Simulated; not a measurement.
# Br4Be2S4, PBEsol with spin-orbit coupling: a self-consistent calculation at fixed positions

Program: an electronic-structure code (development build), plane waves with its own PAW datasets. The cell is a known structure type with other elements put in, at an estimated volume. It was generated, and needn't be a real material.

## Input

Lengths are in Å, energies in eV and positions fractional. Keys for the starting density, mixing and convergence are left out.

```yaml
crystal:
  lattice:
    - [6.308624, 0.0, 0.0]
    - [3.154312, -5.572551, 0.0]
    - [2.416832, 0.0, -6.276408]
  atoms:
    - { symbol: Br, position: [0.4291, 0.5846, 0.2347] }
    - { symbol: Br, position: [0.9863, 0.5846, 0.7653] }
    - { symbol: Br, position: [0.5709, 0.4154, 0.7653] }
    - { symbol: Br, position: [0.0137, 0.4154, 0.2347] }
    - { symbol: Be, position: [0.1295, 0.741, 0.0] }
    - { symbol: Be, position: [0.8705, 0.259, 0.0] }
    - { symbol: S, position: [0.8532, 0.0, 0.3242] }
    - { symbol: S, position: [0.1468, 0.0, 0.6758] }
    - { symbol: S, position: [0.6559, 0.0, 0.1477] }
    - { symbol: S, position: [0.3441, 0.0, 0.8523] }
kpoints:
  mp_grid: { grid: [4, 3, 3], shift: [0.5, 0.5, 0.5] }
magnetization:
  noncollinear: true
  spin_orbit: true
scf:
  occupations: { method: fermi_dirac, width: 0.0728 }
hamiltonian:
  pseudopotentials: { kind: paw_fr }
  xc: pbesol
basis:
  ecutwfc: 420
```

## Result

- Free energy: -14666.9251 eV per cell, -1466.6925 eV per atom (its zero depends on the PAW datasets)
- Energy extrapolated to zero smearing: -14666.8482 eV per cell
- Valence electrons: 56
- k-points at the start of the run: 18
- Spin: spinor wavefunctions, with every site's spin moment under 0.01 μB

Electrons near each atom are the smooth valence density's integral over a sphere (radii in Å: Br 1.40, Be 1.31, S 1.32). The spheres may overlap, only waves up to 11 Å⁻¹ are summed, and the values aren't ionic charges.

| Atom | Electrons |
|---|---|
| Br 1 | 5.97 |
| Br 2 | 5.97 |
| Br 3 | 5.97 |
| Br 4 | 5.97 |
| Be 5 | 1.45 |
| Be 6 | 1.45 |
| S 7 | 5.29 |
| S 8 | 5.29 |
| S 9 | 5.28 |
| S 10 | 5.28 |

Long-wave Fourier components of the smooth valence density, as its integral over the cell times exp(-iG·r), in electrons:

| h k l | d, Å | Re | Im |
|---|---|---|---|
| 0 0 1 | 6.276 | 6.40 | 0.00 |
| 0 1 0 | 5.573 | -0.42 | 0.00 |
| 1 0 0 | 5.206 | 2.98 | 0.00 |
| 1 1 0 | 5.206 | 2.97 | 0.00 |
| 1 0 1 | 4.832 | 3.01 | 0.00 |
| 1 1 1 | 4.832 | 3.01 | 0.00 |
| 0 1 1 | 4.167 | -0.34 | 0.00 |
| 0 1 -1 | 4.167 | -0.34 | 0.00 |
| 1 0 -1 | 3.498 | -7.71 | 0.00 |
| 1 1 -1 | 3.498 | -7.70 | 0.00 |
| 1 0 2 | 3.170 | -0.80 | 0.00 |
| 1 1 2 | 3.170 | -0.80 | 0.00 |
| 1 2 0 | 3.142 | -1.85 | 0.00 |
| 1 -1 0 | 3.142 | -1.85 | 0.00 |

This state isn't known to be the ground state.
